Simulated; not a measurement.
# Sb2Na6, PBE with spin-orbit coupling: a self-consistent calculation at fixed positions

Program: an electronic-structure code (development build), plane waves with its own PAW datasets. The cell is a known structure type with other elements put in, then strained and with its atoms displaced. It was generated, and needn't be a real material.

## Input

Lengths are in Å, energies in eV and positions fractional. Keys for the starting density, mixing and convergence are left out.

```yaml
crystal:
  lattice:
    - [5.029874, -0.061782, -0.027817]
    - [-2.568442, 4.343921, 0.019474]
    - [-0.048597, 0.011228, 8.889786]
  atoms:
    - { symbol: Sb, position: [0.276962, 0.569179, 0.261705] }
    - { symbol: Sb, position: [0.676429, 0.338369, 0.721154] }
    - { symbol: Na, position: [0.032174, 0.988776, 0.239887] }
    - { symbol: Na, position: [0.081737, 0.989473, 0.737096] }
    - { symbol: Na, position: [0.391472, 0.653047, 0.597621] }
    - { symbol: Na, position: [0.613413, 0.254062, 0.076743] }
    - { symbol: Na, position: [0.417686, 0.75069, 0.909083] }
    - { symbol: Na, position: [0.644998, 0.314774, 0.391649] }
kpoints:
  mp_grid: { grid: [4, 4, 2], shift: [0.5, 0.0, 0.5] }
magnetization:
  noncollinear: true
  spin_orbit: true
scf:
  occupations: { method: fermi_dirac }
hamiltonian:
  pseudopotentials: { kind: paw_fr }
  xc: pbe
basis:
  ecutwfc: 420
```

## Result

- Free energy: -21893.8495 eV per cell, -2736.7312 eV per atom (its zero depends on the PAW datasets)
- Energy extrapolated to zero smearing: -21893.8494 eV per cell
- Valence electrons: 84
- k-points at the start of the run: 16
- Spin: spinor wavefunctions, with every site's spin moment under 0.01 μB

Electrons near each atom are the smooth valence density's integral over a sphere (radii in Å: Sb 1.40, Na 1.40). The spheres may overlap, only waves up to 11 Å⁻¹ are summed, and the values aren't ionic charges.

| Atom | Electrons |
|---|---|
| Sb 1 | 13.28 |
| Sb 2 | 13.31 |
| Na 3 | 8.51 |
| Na 4 | 8.51 |
| Na 5 | 8.40 |
| Na 6 | 8.33 |
| Na 7 | 8.33 |
| Na 8 | 8.40 |

Long-wave Fourier components of the smooth valence density, as its integral over the cell times exp(-iG·r), in electrons:

| h k l | d, Å | Re | Im |
|---|---|---|---|
| 0 0 1 | 8.889 | -2.62 | -0.01 |
| 0 0 2 | 4.445 | -26.0 | -3.69 |
| 1 -1 0 | 4.391 | -8.38 | -3.19 |
| 0 1 0 | 4.312 | -9.07 | -4.70 |
| 1 0 0 | 4.298 | -15.9 | -3.85 |
| 1 -1 -1 | 3.954 | -10.3 | 2.07 |
| 1 -1 1 | 3.921 | 4.59 | -1.17 |
| 0 1 1 | 3.883 | 5.77 | 4.99 |
| 1 0 -1 | 3.882 | 6.47 | 4.76 |
| 0 1 -1 | 3.876 | 8.41 | -2.40 |
| 1 0 1 | 3.857 | -8.73 | -5.33 |
| 1 -1 -2 | 3.141 | -7.45 | 7.17 |
| 1 -1 2 | 3.107 | -12.2 | 1.86 |
| 1 0 -2 | 3.103 | -15.9 | 7.47 |

This state isn't known to be the ground state.
